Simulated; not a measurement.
# Li4Be2Si2O8, r2SCAN: a self-consistent calculation at fixed positions

Program: an electronic-structure code (development build), plane waves with its own PAW datasets. The cell is strained, with displaced atoms. It was generated, and needn't be a real material.

## Input

Lengths are in Å, energies in eV and positions fractional. Keys for the starting density, mixing and convergence are left out.

```yaml
crystal:
  lattice:
    - [4.689162, -0.128813, -0.003949]
    - [-0.136244, 4.836231, 0.125817]
    - [-0.040552, 0.156779, 6.013784]
  atoms:
    - { symbol: Li, position: [0.987437, 0.140102, 0.577903] }
    - { symbol: Li, position: [0.496884, 0.847175, 0.067312] }
    - { symbol: Li, position: [0.546465, 0.314747, 0.761911] }
    - { symbol: Li, position: [0.978923, 0.723131, 0.246855] }
    - { symbol: Be, position: [0.518503, 0.317451, 0.218361] }
    - { symbol: Be, position: [0.043327, 0.675232, 0.758925] }
    - { symbol: Si, position: [0.954523, 0.173178, 0.995047] }
    - { symbol: Si, position: [0.507001, 0.838956, 0.504105] }
    - { symbol: O, position: [0.366986, 0.1424, 0.046986] }
    - { symbol: O, position: [0.847799, 0.847104, 0.576486] }
    - { symbol: O, position: [0.425061, 0.153708, 0.456064] }
    - { symbol: O, position: [0.900493, 0.819109, 0.923298] }
    - { symbol: O, position: [0.419405, 0.648102, 0.265427] }
    - { symbol: O, position: [0.907403, 0.351083, 0.762281] }
    - { symbol: O, position: [0.883689, 0.334883, 0.203218] }
    - { symbol: O, position: [0.343005, 0.66007, 0.730406] }
kpoints:
  mp_grid: { grid: [4, 4, 3], shift: [0.0, 0.0, 0.5] }
magnetization:
  spin_polarized: false
scf:
  occupations: { method: fermi_dirac }
  lower_state_search: "off"
hamiltonian:
  pseudopotentials: { kind: paw }
  xc: r2scan
basis:
  ecutwfc: 500
```

## Result

- Free energy: -6850.6483 eV per cell, -428.1655 eV per atom (its zero depends on the PAW datasets)
- Energy extrapolated to zero smearing: -6850.6483 eV per cell
- Valence electrons: 72
- k-points at the start of the run: 26
- Spin: not polarised

Electrons near each atom are the smooth valence density's integral over a sphere (radii in Å: Li 1.40, Be 1.31, Si 1.40, O 0.95). The spheres may overlap, only waves up to 11 Å⁻¹ are summed, and the values aren't ionic charges.

| Atom | Electrons |
|---|---|
| Li 1 | 5.83 |
| Li 2 | 6.09 |
| Li 3 | 4.23 |
| Li 4 | 3.34 |
| Be 5 | 4.46 |
| Be 6 | 6.25 |
| Si 7 | 6.19 |
| Si 8 | 6.38 |
| O 9 | 5.89 |
| O 10 | 6.00 |
| O 11 | 5.93 |
| O 12 | 5.91 |
| O 13 | 5.88 |
| O 14 | 6.02 |
| O 15 | 5.93 |
| O 16 | 5.94 |

Long-wave Fourier components of the smooth valence density, as the integral over the cell of the density times exp(-iG·r), in electrons:

| h k l | d, Å | Re | Im |
|---|---|---|---|
| 0 0 1 | 6.008 | 1.44 | 2.65 |
| 0 1 0 | 4.826 | 2.46 | 0.79 |
| 1 0 0 | 4.684 | -0.25 | 2.12 |
| 0 1 1 | 3.861 | -3.89 | -1.71 |
| 1 0 -1 | 3.704 | 6.22 | -7.42 |
| 1 0 1 | 3.684 | 0.16 | 6.77 |
| 0 1 -1 | 3.671 | 1.46 | -1.59 |
| 1 -1 0 | 3.458 | -1.87 | 0.91 |
| 1 1 0 | 3.272 | -0.43 | -0.08 |
| 1 -1 -1 | 3.052 | -0.36 | -4.77 |
| 0 0 2 | 3.004 | -4.90 | -5.16 |
| 1 -1 1 | 2.945 | -3.76 | -0.52 |
| 1 1 1 | 2.912 | -6.14 | 0.04 |
| 1 1 -1 | 2.836 | 2.90 | -6.20 |

This state isn't known to be the ground state.
